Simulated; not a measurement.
# Sc2Ga5Sn, PBE: a self-consistent calculation at fixed positions

Program: an electronic-structure code (development build), plane waves with its own PAW datasets. The cell is a crystal's, with a point defect. It was generated, and needn't be a real material.

## Input

Lengths are in Å, energies in eV and positions fractional. Keys for the starting density, mixing and convergence are left out.

```yaml
crystal:
  lattice:
    - [4.489471, 0.087983, -4.303272]
    - [0.013853, 4.117367, -0.07413]
    - [4.184062, -0.060277, 3.997862]
  atoms:
    - { symbol: Sc, position: [0.032762, 0.016196, 0.024366] }
    - { symbol: Sc, position: [0.509582, 0.992625, 0.492582] }
    - { symbol: Ga, position: [0.258954, 0.466592, 0.762596] }
    - { symbol: Ga, position: [0.751903, 0.516036, 0.21722] }
    - { symbol: Ga, position: [0.010562, 0.996481, 0.5307] }
    - { symbol: Sn, position: [0.469488, 0.986131, 0.943024] }
    - { symbol: Ga, position: [0.213241, 0.511006, 0.217843] }
    - { symbol: Ga, position: [0.746115, 0.479324, 0.712542] }
kpoints:
  mp_grid: { grid: [3, 5, 3], shift: [0.0, 0.5, 0.0] }
magnetization:
  spin_polarized: false
scf:
  occupations: { method: fermi_dirac }
  lower_state_search: "off"
hamiltonian:
  pseudopotentials: { kind: paw }
  xc: pbe
basis:
  ecutwfc: 420
```

## Result

- Free energy: -29212.7271 eV per cell, -3651.5909 eV per atom (its zero depends on the PAW datasets)
- Energy extrapolated to zero smearing: -29212.6775 eV per cell
- Valence electrons: 101
- k-points at the start of the run: 23
- Spin: not polarised

Electrons near each atom are the smooth valence density's integral over a sphere (radii in Å: Sc 1.40, Ga 1.40, Sn 1.40). The spheres may overlap, only waves up to 11 Å⁻¹ are summed, and the values aren't ionic charges.

| Atom | Electrons |
|---|---|
| Sc 1 | 9.74 |
| Sc 2 | 9.65 |
| Ga 3 | 12.20 |
| Ga 4 | 11.95 |
| Ga 5 | 11.97 |
| Sn 6 | 12.54 |
| Ga 7 | 12.13 |
| Ga 8 | 12.00 |

Long-wave Fourier components of the smooth valence density, as its integral over the cell times exp(-iG·r), in electrons:

| h k l | d, Å | Re | Im |
|---|---|---|---|
| 1 0 0 | 6.211 | 1.60 | -4.12 |
| 0 0 1 | 5.780 | 2.50 | 4.61 |
| 1 0 1 | 4.328 | -2.39 | -12.4 |
| 1 0 -1 | 4.141 | -4.60 | -0.76 |
| 0 1 0 | 4.115 | -5.11 | -1.10 |
| 1 1 0 | 3.479 | -2.06 | -5.11 |
| 0 1 -1 | 3.387 | -8.03 | -3.80 |
| 1 -1 0 | 3.384 | 0.23 | -2.44 |
| 0 1 1 | 3.319 | 0.80 | 3.64 |
| 2 0 0 | 3.105 | -6.59 | -4.89 |
| 1 1 1 | 2.989 | -4.70 | -0.25 |
| 1 -1 1 | 2.975 | -3.95 | 2.82 |
| 1 1 -1 | 2.972 | -5.24 | -1.70 |
| 0 0 2 | 2.890 | -7.05 | -9.22 |

This state isn't known to be the ground state.
